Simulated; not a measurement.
# PbGeS4Li2, a composed functional: a self-consistent calculation at fixed positions

Program: an electronic-structure code (development build), plane waves with its own PAW datasets. The cell matches entry 4002652 of the Crystallography Open Database, at 1.032 times its volume per atom.

## Input

Lengths are in Å, energies in eV and positions fractional. Keys for the starting density, mixing and convergence are left out.

```yaml
crystal:
  lattice:
    - [-3.29514, 3.29514, 3.920531]
    - [3.29514, -3.29514, 3.920531]
    - [3.29514, 3.29514, -3.920531]
  atoms:
    - { symbol: Pb, position: [0.0, 0.0, 0.0] }
    - { symbol: Ge, position: [0.5, 0.5, 0.0] }
    - { symbol: S, position: [0.4654, 0.4654, 0.606] }
    - { symbol: S, position: [0.5346, 0.1406, 0.0] }
    - { symbol: S, position: [0.8594, 0.8594, 0.394] }
    - { symbol: S, position: [0.1406, 0.5346, 0.0] }
    - { symbol: Li, position: [0.75, 0.25, 0.5] }
    - { symbol: Li, position: [0.25, 0.75, 0.5] }
kpoints:
  mp_grid: { grid: [2, 2, 3], shift: [0, 0, 0] }
magnetization:
  spin_polarized: false
scf:
  occupations: { method: fermi_dirac }
hamiltonian:
  pseudopotentials: { kind: paw }
  xc: { preset: r2scan0, exx: 0.259 }
basis:
  ecutwfc: 500
```

## Result

The hybrid ran on the mesh above. Its free energy and density were then corrected to a 4×4×4 mesh, by adding the change that an r2SCAN run showed between the two meshes.

- Free energy: -20260.3140 eV per cell, -2532.5393 eV per atom (its zero depends on the PAW datasets)
- Valence electrons: 58
- k-points at the start of the run: 6
- Spin: not polarised

Electrons near each atom are the smooth valence density's integral over a sphere (radii in Å: Pb 1.40, Ge 1.40, S 1.32, Li 1.40). The spheres may overlap, only waves up to 11 Å⁻¹ are summed, and the values aren't ionic charges.

| Atom | Electrons |
|---|---|
| Pb 1 | 11.71 |
| Ge 2 | 13.32 |
| S 3 | 5.38 |
| S 4 | 5.38 |
| S 5 | 5.38 |
| S 6 | 5.38 |
| Li 7 | 2.79 |
| Li 8 | 2.79 |

Long-wave Fourier components of the smooth valence density, as its integral over the cell times exp(-iG·r), in electrons:

| h k l | d, Å | Re | Im |
|---|---|---|---|
| 1 0 -1 | 5.045 | -4.26 | 0.00 |
| 0 1 0 | 5.045 | -4.25 | 0.00 |
| 0 1 -1 | 5.045 | -4.26 | 0.00 |
| 1 0 0 | 5.045 | -4.25 | 0.00 |
| 0 0 1 | 4.660 | 19.1 | 0.00 |
| 1 -1 0 | 4.660 | 19.1 | 0.00 |
| 1 1 -1 | 3.921 | 9.00 | 0.00 |
| 1 -1 -1 | 3.295 | 12.3 | 0.00 |
| 1 -1 1 | 3.295 | 12.3 | 0.00 |
| 0 2 -1 | 3.000 | 20.2 | -8.52 |
| 1 1 0 | 3.000 | 20.2 | 8.52 |
| 1 1 -2 | 3.000 | 20.2 | 8.52 |
| 2 0 -1 | 3.000 | 20.2 | -8.52 |
| 2 -1 -1 | 2.759 | -1.05 | 4.63 |

This state isn't known to be the ground state.
